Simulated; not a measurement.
# Cd2Cu2F8, a composed functional: a self-consistent calculation at fixed positions

Program: an electronic-structure code (development build), plane waves with its own PAW datasets. The cell matches entry 4030528 of the Crystallography Open Database, at 0.975 times its volume per atom.

## Input

Lengths are in Å, energies in eV and positions fractional. Keys for the starting density, mixing and convergence are left out.

```yaml
crystal:
  lattice:
    - [0.0, 5.283311, 0.0]
    - [5.283311, 0.0, 0.0]
    - [2.641655, 2.641655, -5.11672]
  atoms:
    - { symbol: Cd, position: [0.25, 0.25, 0.5] }
    - { symbol: Cd, position: [0.75, 0.75, 0.5] }
    - { symbol: Cu, position: [0.5, 0.0, 0.0] }
    - { symbol: Cu, position: [0.0, 0.5, 0.0] }
    - { symbol: F, position: [0.8101, 0.3101, 0.746] }
    - { symbol: F, position: [0.3101, 0.4439, 0.746] }
    - { symbol: F, position: [0.4439, 0.9439, 0.746] }
    - { symbol: F, position: [0.9439, 0.8101, 0.746] }
    - { symbol: F, position: [0.6899, 0.5561, 0.254] }
    - { symbol: F, position: [0.1899, 0.6899, 0.254] }
    - { symbol: F, position: [0.0561, 0.1899, 0.254] }
    - { symbol: F, position: [0.5561, 0.0561, 0.254] }
kpoints:
  mp_grid: { grid: [4, 4, 4], shift: [0.0, 0.0, 0.0] }
magnetization:
  spin_polarized: false
scf:
  occupations: { method: fermi_dirac }
  lower_state_search: "off"
hamiltonian:
  pseudopotentials: { kind: paw }
  xc: { exchange: b88, correlation: lda }
basis:
  ecutwfc: 420
```

## Result

- Free energy: -36539.9243 eV per cell, -3044.9937 eV per atom (its zero depends on the PAW datasets)
- Energy extrapolated to zero smearing: -36539.7999 eV per cell
- Valence electrons: 134
- k-points at the start of the run: 13
- Spin: not polarised

Electrons near each atom are the smooth valence density's integral over a sphere (radii in Å: Cd 1.40, Cu 1.40, F 0.96). The spheres may overlap, only waves up to 11 Å⁻¹ are summed, and the values aren't ionic charges.

| Atom | Electrons |
|---|---|
| Cd 1 | 18.62 |
| Cd 2 | 18.62 |
| Cu 3 | 19.09 |
| Cu 4 | 19.09 |
| F 5 | 6.74 |
| F 6 | 6.74 |
| F 7 | 6.74 |
| F 8 | 6.74 |
| F 9 | 6.74 |
| F 10 | 6.74 |
| F 11 | 6.74 |
| F 12 | 6.74 |

Long-wave Fourier components of the smooth valence density, as its integral over the cell times exp(-iG·r), in electrons:

| h k l | d, Å | Re | Im |
|---|---|---|---|
| 0 0 1 | 5.117 | -1.43 | 0.00 |
| 1 1 1 | 3.736 | -9.06 | 0.00 |
| 1 -1 0 | 3.736 | -9.06 | 0.00 |
| 1 1 0 | 3.017 | -55.7 | 0.00 |
| 1 1 2 | 3.017 | -55.7 | 0.00 |
| 1 -1 1 | 3.017 | -55.7 | 0.00 |
| 1 -1 -1 | 3.017 | -55.7 | 0.00 |
| 0 2 1 | 2.642 | 24.5 | 0.00 |
| 2 0 1 | 2.642 | 24.5 | 0.00 |
| 0 0 2 | 2.558 | 10.9 | 0.00 |
| 0 2 0 | 2.347 | 3.70 | 0.00 |
| 0 2 2 | 2.347 | 3.70 | 0.00 |
| 2 0 0 | 2.347 | 3.70 | 0.00 |
| 2 0 2 | 2.347 | 3.70 | 0.00 |

This state isn't known to be the ground state.
